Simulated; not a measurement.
# HgCs2F6Mo, B3LYP: a self-consistent calculation at fixed positions

Program: an electronic-structure code (development build), plane waves with its own PAW datasets. The cell is a crystal's, with a point defect. It was generated, and needn't be a real material.

## Input

Lengths are in Å, energies in eV and positions fractional. Keys for the starting density, mixing and convergence are left out.

```yaml
crystal:
  lattice:
    - [-0.049236, 4.761428, 4.690648]
    - [4.708602, -0.011848, 4.65326]
    - [4.730354, 4.745792, -0.0336]
  atoms:
    - { symbol: Hg, position: [0.474643, 0.52676, 0.45236] }
    - { symbol: Cs, position: [0.222605, 0.27211, 0.268537] }
    - { symbol: Cs, position: [0.743912, 0.758738, 0.775753] }
    - { symbol: F, position: [0.7737, 0.208859, 0.23701] }
    - { symbol: F, position: [0.195142, 0.807104, 0.217066] }
    - { symbol: F, position: [0.17967, 0.764365, 0.777484] }
    - { symbol: F, position: [0.765543, 0.200678, 0.81964] }
    - { symbol: F, position: [0.202013, 0.196615, 0.774935] }
    - { symbol: F, position: [0.8027, 0.757463, 0.250303] }
    - { symbol: Mo, position: [0.018508, 0.014073, 0.993217] }
kpoints:
  mp_grid: { grid: [2, 2, 2], shift: [0, 0, 0] }
magnetization:
  spin_polarized: false
scf:
  occupations: { method: fermi_dirac }
hamiltonian:
  pseudopotentials: { kind: paw }
  xc: b3lyp
basis:
  ecutwfc: 420
```

## Result

The hybrid ran on the mesh above. Its free energy and density were then corrected to a 3×4×4 mesh, by adding the change that a BLYP run showed between the two meshes.

- Free energy: -35039.7990 eV per cell, -3503.9799 eV per atom (its zero depends on the PAW datasets)
- Valence electrons: 94
- k-points at the start of the run: 8
- Spin: not polarised

Electrons near each atom are the smooth valence density's integral over a sphere (radii in Å: Hg 1.40, Cs 1.40, F 0.96, Mo 1.40). The spheres may overlap, only waves up to 11 Å⁻¹ are summed, and the values aren't ionic charges.

| Atom | Electrons |
|---|---|
| Hg 1 | 18.58 |
| Cs 2 | 6.68 |
| Cs 3 | 6.68 |
| F 4 | 6.70 |
| F 5 | 6.78 |
| F 6 | 6.68 |
| F 7 | 6.71 |
| F 8 | 6.83 |
| F 9 | 6.69 |
| Mo 10 | 13.10 |

Long-wave Fourier components of the smooth valence density, as its integral over the cell times exp(-iG·r), in electrons:

| h k l | d, Å | Re | Im |
|---|---|---|---|
| 1 0 0 | 5.502 | 5.56 | -2.86 |
| 0 0 1 | 5.478 | 1.68 | -5.35 |
| 0 1 0 | 5.444 | 2.55 | 2.54 |
| 1 1 1 | 5.426 | 2.07 | -6.10 |
| 1 0 1 | 4.760 | 28.1 | 6.89 |
| 0 1 1 | 4.744 | 28.9 | 2.82 |
| 1 1 0 | 4.688 | 29.8 | 0.56 |
| 1 -1 0 | 3.370 | 19.6 | 1.69 |
| 1 0 -1 | 3.360 | 19.2 | -1.38 |
| 1 1 2 | 3.350 | 16.0 | 4.06 |
| 2 1 1 | 3.341 | 19.0 | 5.80 |
| 0 1 -1 | 3.339 | 19.2 | -8.68 |
| 1 2 1 | 3.310 | 19.7 | -7.21 |
| 1 -1 -1 | 2.875 | -6.94 | -1.09 |

This state isn't known to be the ground state.
